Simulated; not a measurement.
# Sr4Co2S8, LDA: a self-consistent calculation at fixed positions

Program: an electronic-structure code (development build), plane waves with its own PAW datasets. The cell is a known structure type with other elements put in, at an estimated volume. It was generated, and needn't be a real material.

## Input

Lengths are in Å, energies in eV and positions fractional. Keys for the starting density, mixing and convergence are left out.

```yaml
crystal:
  lattice:
    - [-9.64787224, 0.0, 0.0]
    - [0.0, -4.98542692, 3.50212864]
    - [0.0, 4.98542692, 3.50212864]
  atoms:
    - { symbol: Sr, position: [0.0, 0.20747, 0.20747] }
    - { symbol: Sr, position: [0.5, 0.20747, 0.20747] }
    - { symbol: Sr, position: [0.75, 0.47938, 0.85786] }
    - { symbol: Sr, position: [0.25, 0.85786, 0.47938] }
    - { symbol: Co, position: [0.75, 0.90394, 0.45694], spin: 3.0 }
    - { symbol: Co, position: [0.25, 0.45694, 0.90394], spin: 3.0 }
    - { symbol: S, position: [0.9438, 0.09856, 0.64564] }
    - { symbol: S, position: [0.0562, 0.64564, 0.09856] }
    - { symbol: S, position: [0.5562, 0.09856, 0.64564] }
    - { symbol: S, position: [0.4438, 0.64564, 0.09856] }
    - { symbol: S, position: [0.75, 0.5092, 0.3848] }
    - { symbol: S, position: [0.25, 0.3848, 0.5092] }
    - { symbol: S, position: [0.75, 0.9522, 0.0936] }
    - { symbol: S, position: [0.25, 0.0936, 0.9522] }
kpoints:
  mp_grid: { grid: [2, 3, 3], shift: [0.5, 0.0, 0.0] }
magnetization:
  spin_polarized: true
scf:
  occupations: { method: methfessel_paxton, width: 0.0268 }
hamiltonian:
  pseudopotentials: { kind: paw }
  xc: lda
basis:
  ecutwfc: 420
```

## Result

- Free energy: -30873.7838 eV per cell, -2205.2703 eV per atom (its zero depends on the PAW datasets)
- Energy extrapolated to zero smearing: -30873.7833 eV per cell
- Valence electrons: 122
- k-points at the start of the run: 4
- Spin: collinear
- Total spin moment of the cell: about 7.8 μB

Electrons near each atom are the smooth valence density's integral over a sphere (radii in Å: Sr 1.40, Co 1.39, S 1.32). The spheres may overlap, only waves up to 11 Å⁻¹ are summed, and the values aren't ionic charges. The spin moments are the program's own, from other spheres that don't overlap.

| Atom | Electrons | Spin moment, μB |
|---|---|---|
| Sr 1 | 8.11 | 0.02 |
| Sr 2 | 8.11 | 0.02 |
| Sr 3 | 8.08 | 0.02 |
| Sr 4 | 8.08 | 0.02 |
| Co 5 | 16.51 | 2.27 |
| Co 6 | 16.51 | 2.27 |
| S 7 | 5.21 | 0.22 |
| S 8 | 5.21 | 0.22 |
| S 9 | 5.21 | 0.22 |
| S 10 | 5.21 | 0.22 |
| S 11 | 5.26 | 0.19 |
| S 12 | 5.26 | 0.19 |
| S 13 | 5.30 | 0.21 |
| S 14 | 5.30 | 0.21 |

Long-wave Fourier components of the smooth valence density, as its integral over the cell times exp(-iG·r), in electrons:

| h k l | d, Å | Re | Im |
|---|---|---|---|
| 0 0 1 | 5.731 | 1.29 | -7.35 |
| 0 1 0 | 5.731 | 1.29 | -7.35 |
| 0 1 -1 | 4.985 | -29.4 | 0.00 |
| 1 0 1 | 4.928 | 8.80 | -19.0 |
| 1 0 -1 | 4.928 | -8.80 | -19.0 |
| 1 1 0 | 4.928 | -8.80 | 19.0 |
| 1 -1 0 | 4.928 | 8.80 | 19.0 |
| 2 0 0 | 4.824 | -33.8 | 0.00 |
| 1 1 -1 | 4.429 | 1.33 | 0.00 |
| 1 -1 1 | 4.429 | -1.33 | 0.00 |
| 2 0 1 | 3.691 | 7.97 | -14.7 |
| 2 0 -1 | 3.691 | 7.97 | 14.7 |
| 2 1 0 | 3.691 | 7.97 | -14.7 |
| 2 -1 0 | 3.691 | 7.97 | 14.7 |

This state isn't known to be the ground state.
